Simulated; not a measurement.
# Zn3K2, PBE: a self-consistent calculation at fixed positions

Program: an electronic-structure code (development build), plane waves with its own PAW datasets. The cell is a known structure type with other elements put in, then strained and with its atoms displaced. It was generated, and needn't be a real material.

## Input

Lengths are in Å, energies in eV and positions fractional. Keys for the starting density, mixing and convergence are left out.

```yaml
crystal:
  lattice:
    - [2.407003, 3.96192, -0.036917]
    - [-2.382864, 3.947983, 0.033483]
    - [-0.111246, -0.003133, 7.588202]
  atoms:
    - { symbol: Zn, position: [0.974434, 0.064431, 0.002763] }
    - { symbol: K, position: [0.314723, 0.358096, 0.225644] }
    - { symbol: K, position: [0.681316, 0.681727, 0.78608] }
    - { symbol: Zn, position: [0.344412, 0.308095, 0.651583] }
    - { symbol: Zn, position: [0.630418, 0.703146, 0.354655] }
kpoints:
  mp_grid: { grid: [5, 5, 3], shift: [0.0, 0.5, 0.0] }
magnetization:
  spin_polarized: false
scf:
  occupations: { method: fermi_dirac }
  lower_state_search: "off"
hamiltonian:
  pseudopotentials: { kind: paw }
  xc: pbe
basis:
  ecutwfc: 420
```

## Result

- Free energy: -13029.6468 eV per cell, -2605.9294 eV per atom (its zero depends on the PAW datasets)
- Energy extrapolated to zero smearing: -13029.5918 eV per cell
- Valence electrons: 54
- k-points at the start of the run: 38
- Spin: not polarised

Electrons near each atom are the smooth valence density's integral over a sphere (radii in Å: Zn 1.40, K 1.40). The spheres may overlap, only waves up to 11 Å⁻¹ are summed, and the values aren't ionic charges.

| Atom | Electrons |
|---|---|
| Zn 1 | 10.98 |
| K 2 | 7.94 |
| K 3 | 7.95 |
| Zn 4 | 10.97 |
| Zn 5 | 10.98 |

Long-wave Fourier components of the smooth valence density, as its integral over the cell times exp(-iG·r), in electrons:

| h k l | d, Å | Re | Im |
|---|---|---|---|
| 0 0 1 | 7.586 | 0.84 | -0.04 |
| 1 0 0 | 4.107 | -7.61 | 0.54 |
| 0 1 0 | 4.085 | -3.89 | -2.79 |
| 1 1 0 | 3.955 | -7.88 | -2.01 |
| 0 0 2 | 3.793 | -7.14 | 0.70 |
| 1 0 -1 | 3.651 | 13.9 | 1.65 |
| 0 1 1 | 3.635 | 15.3 | -3.00 |
| 1 0 1 | 3.574 | 16.2 | 2.68 |
| 0 1 -1 | 3.561 | 6.42 | -4.05 |
| 1 1 -1 | 3.508 | 16.6 | -0.11 |
| 1 1 1 | 3.506 | 10.2 | -3.70 |
| 1 0 -2 | 2.823 | 29.8 | 3.95 |
| 0 1 2 | 2.814 | -4.08 | -2.80 |
| 1 0 2 | 2.752 | -0.72 | 0.62 |

This state isn't known to be the ground state.
